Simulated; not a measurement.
# B2Ni8La2, r2SCAN: a self-consistent calculation at fixed positions

Program: an electronic-structure code (development build), plane waves with its own PAW datasets. The cell matches entry 4331446 of the Crystallography Open Database, at 1.003 times its volume per atom.

## Input

Lengths are in Å, energies in eV and positions fractional. Keys for the starting density, mixing and convergence are left out.

```yaml
crystal:
  lattice:
    - [2.618516, 4.535388, 0.0]
    - [-2.618506, 4.535388, 0.0]
    - [0.0, 0.0, 7.0428]
  atoms:
    - { symbol: B, position: [0.33333, 0.33333, 0.5] }
    - { symbol: B, position: [0.66667, 0.66666, 0.5] }
    - { symbol: Ni, position: [0.5, 0.5, 0.256] }
    - { symbol: Ni, position: [0.5, 0.0, 0.256] }
    - { symbol: Ni, position: [0.0, 0.5, 0.256] }
    - { symbol: Ni, position: [0.0, 0.5, 0.744] }
    - { symbol: Ni, position: [0.5, 0.0, 0.744] }
    - { symbol: Ni, position: [0.5, 0.5, 0.744] }
    - { symbol: Ni, position: [0.33333, 0.33333, 0.0] }
    - { symbol: Ni, position: [0.66667, 0.66666, 0.0] }
    - { symbol: La, position: [0.0, 0.0, 0.5] }
    - { symbol: La, position: [0.0, 0.0, 0.0] }
kpoints:
  mp_grid: { grid: [4, 4, 3], shift: [0.0, 0.0, 0.0] }
magnetization:
  spin_polarized: false
scf:
  occupations: { method: fermi_dirac }
  lower_state_search: "off"
hamiltonian:
  pseudopotentials: { kind: paw }
  xc: r2scan
basis:
  ecutwfc: 500
```

## Result

- Free energy: -59606.9826 eV per cell, -4967.2486 eV per atom (its zero depends on the PAW datasets)
- Energy extrapolated to zero smearing: -59606.8300 eV per cell
- Valence electrons: 172
- k-points at the start of the run: 8
- Spin: not polarised

Electrons near each atom are the smooth valence density's integral over a sphere (radii in Å: B 1.15, Ni 1.38, La 1.40). The spheres may overlap, only waves up to 11 Å⁻¹ are summed, and the values aren't ionic charges.

| Atom | Electrons |
|---|---|
| B 1 | 2.56 |
| B 2 | 2.56 |
| Ni 3 | 17.83 |
| Ni 4 | 17.83 |
| Ni 5 | 17.83 |
| Ni 6 | 17.83 |
| Ni 7 | 17.83 |
| Ni 8 | 17.83 |
| Ni 9 | 17.98 |
| Ni 10 | 17.98 |
| La 11 | 8.30 |
| La 12 | 8.35 |

Long-wave Fourier components of the smooth valence density, as its integral over the cell times exp(-iG·r), in electrons:

| h k l | d, Å | Re | Im |
|---|---|---|---|
| 0 0 1 | 7.043 | 25.0 | 0.00 |
| 0 1 0 | 4.535 | -36.1 | 0.00 |
| 1 1 0 | 4.535 | -36.1 | 0.00 |
| 1 0 0 | 4.535 | -36.1 | 0.00 |
| 0 1 1 | 3.813 | -12.1 | 0.00 |
| 0 1 -1 | 3.813 | -12.1 | 0.00 |
| 1 1 1 | 3.813 | -12.1 | 0.00 |
| 1 1 -1 | 3.813 | -12.1 | 0.00 |
| 1 0 1 | 3.813 | -12.1 | 0.00 |
| 1 0 -1 | 3.813 | -12.1 | 0.00 |
| 0 0 2 | 3.521 | -44.5 | 0.00 |
| 0 1 2 | 2.781 | 18.8 | 0.00 |
| 0 1 -2 | 2.781 | 18.8 | 0.00 |
| 1 1 2 | 2.781 | 18.8 | 0.00 |

This state isn't known to be the ground state.
